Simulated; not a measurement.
# FeF6CsTlSr, a composed functional: a self-consistent calculation at fixed positions

Program: an electronic-structure code (development build), plane waves with its own PAW datasets. The cell is a crystal's, with a point defect. It was generated, and needn't be a real material.

## Input

Lengths are in Å, energies in eV and positions fractional. Keys for the starting density, mixing and convergence are left out.

```yaml
crystal:
  lattice:
    - [-0.154923, 4.376455, 4.480737]
    - [4.1925, 0.029654, 4.29616]
    - [4.151908, 4.151286, 0.070245]
  atoms:
    - { symbol: Fe, position: [0.986818, 0.010238, 0.016768] }
    - { symbol: F, position: [0.773517, 0.208533, 0.222197] }
    - { symbol: F, position: [0.245443, 0.763721, 0.225032] }
    - { symbol: F, position: [0.185144, 0.833853, 0.775551] }
    - { symbol: F, position: [0.802029, 0.195382, 0.778081] }
    - { symbol: F, position: [0.243659, 0.228496, 0.757834] }
    - { symbol: F, position: [0.745556, 0.798668, 0.236354] }
    - { symbol: Cs, position: [0.283092, 0.259246, 0.242562] }
    - { symbol: Tl, position: [0.757025, 0.768946, 0.744025] }
    - { symbol: Sr, position: [0.484991, 0.509582, 0.46493] }
kpoints:
  mp_grid: { grid: [4, 4, 4], shift: [0.0, 0.5, 0.5] }
magnetization:
  spin_polarized: false
scf:
  occupations: { method: fermi_dirac }
  lower_state_search: "off"
hamiltonian:
  pseudopotentials: { kind: paw }
  xc: { exchange: { slater: 0.37, pbe: 0.63 }, correlation: pbe }
basis:
  ecutwfc: 420
```

## Result

- Free energy: -29626.7084 eV per cell, -2962.6708 eV per atom (its zero depends on the PAW datasets)
- Energy extrapolated to zero smearing: -29626.6716 eV per cell
- Valence electrons: 90
- k-points at the start of the run: 32
- Spin: not polarised

Electrons near each atom are the smooth valence density's integral over a sphere (radii in Å: Fe 1.40, F 0.96, Cs 1.40, Tl 1.40, Sr 1.40). The spheres may overlap, only waves up to 11 Å⁻¹ are summed, and the values aren't ionic charges.

| Atom | Electrons |
|---|---|
| Fe 1 | 17.36 |
| F 2 | 6.80 |
| F 3 | 6.75 |
| F 4 | 6.75 |
| F 5 | 6.73 |
| F 6 | 6.69 |
| F 7 | 6.69 |
| Cs 8 | 6.73 |
| Tl 9 | 11.12 |
| Sr 10 | 8.32 |

Long-wave Fourier components of the smooth valence density, as its integral over the cell times exp(-iG·r), in electrons:

| h k l | d, Å | Re | Im |
|---|---|---|---|
| 1 0 0 | 5.163 | 11.8 | 4.83 |
| 1 1 1 | 4.918 | 14.3 | -7.24 |
| 0 1 0 | 4.879 | 18.0 | 3.08 |
| 0 0 1 | 4.813 | 11.9 | 1.22 |
| 1 1 0 | 4.346 | 18.5 | 3.65 |
| 0 1 1 | 4.245 | 19.5 | 1.61 |
| 1 0 1 | 4.240 | 18.4 | 6.79 |
| 2 1 1 | 3.128 | 15.8 | 2.49 |
| 1 0 -1 | 3.075 | 16.2 | -2.77 |
| 1 -1 0 | 3.070 | 18.8 | 4.31 |
| 1 2 1 | 3.001 | 17.6 | 0.13 |
| 0 1 -1 | 2.950 | 15.3 | -3.94 |
| 1 1 2 | 2.935 | 15.3 | -0.99 |
| 2 1 0 | 2.683 | 7.14 | -3.35 |

This state isn't known to be the ground state.
